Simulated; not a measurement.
# Fe4C4O12, PBE +U: a self-consistent calculation at fixed positions

Program: an electronic-structure code (development build), plane waves with its own PAW datasets. The cell matches entry 9015075 of the Crystallography Open Database, at 0.996 times its volume per atom.

## Input

Lengths are in Å, energies in eV and positions fractional. Keys for the starting density, mixing and convergence are left out.

```yaml
crystal:
  lattice:
    - [0.0, 2.62254596, 9.24859492]
    - [4.54239846, 0.0, 0.0]
    - [0.0, -2.62255595, 4.62429746]
  atoms:
    - { symbol: Fe, position: [0.0, 0.0, 0.0], spin: 4.0 }
    - { symbol: Fe, position: [0.5, 0.5, 0.0], spin: 4.0 }
    - { symbol: Fe, position: [0.0, 0.5, 0.5], spin: -4.0 }
    - { symbol: Fe, position: [0.5, 0.0, 0.5], spin: -4.0 }
    - { symbol: C, position: [0.25, 0.0, 0.25], spin: 0.0 }
    - { symbol: C, position: [0.75, 0.5, 0.25], spin: 0.0 }
    - { symbol: C, position: [0.25, 0.5, 0.75], spin: 0.0 }
    - { symbol: C, position: [0.75, 0.0, 0.75], spin: 0.0 }
    - { symbol: O, position: [0.25, 0.2787, 0.25], spin: 0.0 }
    - { symbol: O, position: [0.75, 0.7787, 0.25], spin: 0.0 }
    - { symbol: O, position: [0.38935, 0.86065, 0.9713], spin: 0.0 }
    - { symbol: O, position: [0.88935, 0.36065, 0.9713], spin: 0.0 }
    - { symbol: O, position: [0.11065, 0.86065, 0.5287], spin: 0.0 }
    - { symbol: O, position: [0.61065, 0.36065, 0.5287], spin: 0.0 }
    - { symbol: O, position: [0.25, 0.2213, 0.75], spin: 0.0 }
    - { symbol: O, position: [0.75, 0.7213, 0.75], spin: 0.0 }
    - { symbol: O, position: [0.11065, 0.63935, 0.0287], spin: 0.0 }
    - { symbol: O, position: [0.61065, 0.13935, 0.0287], spin: 0.0 }
    - { symbol: O, position: [0.38935, 0.63935, 0.4713], spin: 0.0 }
    - { symbol: O, position: [0.88935, 0.13935, 0.4713], spin: 0.0 }
kpoints:
  mp_grid: { grid: [3, 4, 5], shift: [0.0, 0.0, 0.5] }
magnetization:
  spin_polarized: true
scf:
  occupations: { method: fermi_dirac }
hamiltonian:
  pseudopotentials: { kind: paw }
  xc: pbe
  hubbard:
    projectors: all-electron-ortho-atomic
    sites: [{ species: Fe, l: d, u_eff: 6.25 }]
basis:
  ecutwfc: 420
```

## Result

- Free energy: -25721.3599 eV per cell, -1286.0680 eV per atom (its zero depends on the PAW datasets)
- Energy extrapolated to zero smearing: -25721.3599 eV per cell
- Valence electrons: 152
- k-points at the start of the run: 31
- Spin: collinear
- Total spin moment of the cell: about 0.0 μB

Electrons near each atom are the smooth valence density's integral over a sphere (radii in Å: Fe 1.40, C 1.06, O 0.95). The spheres may overlap, only waves up to 11 Å⁻¹ are summed, and the values aren't ionic charges. The spin moments are the program's own, from other spheres that don't overlap.

| Atom | Electrons | Spin moment, μB |
|---|---|---|
| Fe 1 | 15.94 | 3.39 |
| Fe 2 | 15.94 | 3.39 |
| Fe 3 | 15.94 | -3.39 |
| Fe 4 | 15.94 | -3.39 |
| C 5 | 6.25 | 0.00 |
| C 6 | 6.25 | 0.00 |
| C 7 | 6.25 | 0.00 |
| C 8 | 6.25 | 0.00 |
| O 9 | 6.09 | 0.00 |
| O 10 | 6.09 | 0.00 |
| O 11 | 6.09 | 0.00 |
| O 12 | 6.09 | 0.00 |
| O 13 | 6.09 | 0.00 |
| O 14 | 6.09 | 0.00 |
| O 15 | 6.09 | 0.00 |
| O 16 | 6.09 | 0.00 |
| O 17 | 6.09 | 0.00 |
| O 18 | 6.09 | 0.00 |
| O 19 | 6.09 | 0.00 |
| O 20 | 6.09 | 0.00 |

Long-wave Fourier components of the smooth valence density, as its integral over the cell times exp(-iG·r), in electrons:

| h k l | d, Å | Re | Im |
|---|---|---|---|
| 1 1 0 | 3.785 | 0.06 | 0.00 |
| 1 -1 0 | 3.785 | -0.06 | 0.00 |
| 1 1 1 | 3.422 | 26.9 | 0.00 |
| 1 -1 1 | 3.422 | 26.9 | 0.00 |
| 2 0 0 | 3.422 | 26.8 | 0.00 |
| 2 0 2 | 2.602 | 58.9 | 0.00 |
| 3 1 1 | 2.602 | 58.8 | 0.00 |
| 3 -1 1 | 2.602 | 58.8 | 0.00 |
| 4 0 2 | 2.312 | -10.9 | 0.00 |
| 0 2 0 | 2.271 | 24.8 | 0.00 |
| 1 1 -1 | 2.271 | 24.6 | 0.00 |
| 1 -1 -1 | 2.271 | 24.6 | 0.00 |
| 3 1 2 | 2.267 | 0.39 | 0.00 |
| 3 -1 2 | 2.267 | -0.39 | 0.00 |

This state isn't known to be the ground state.
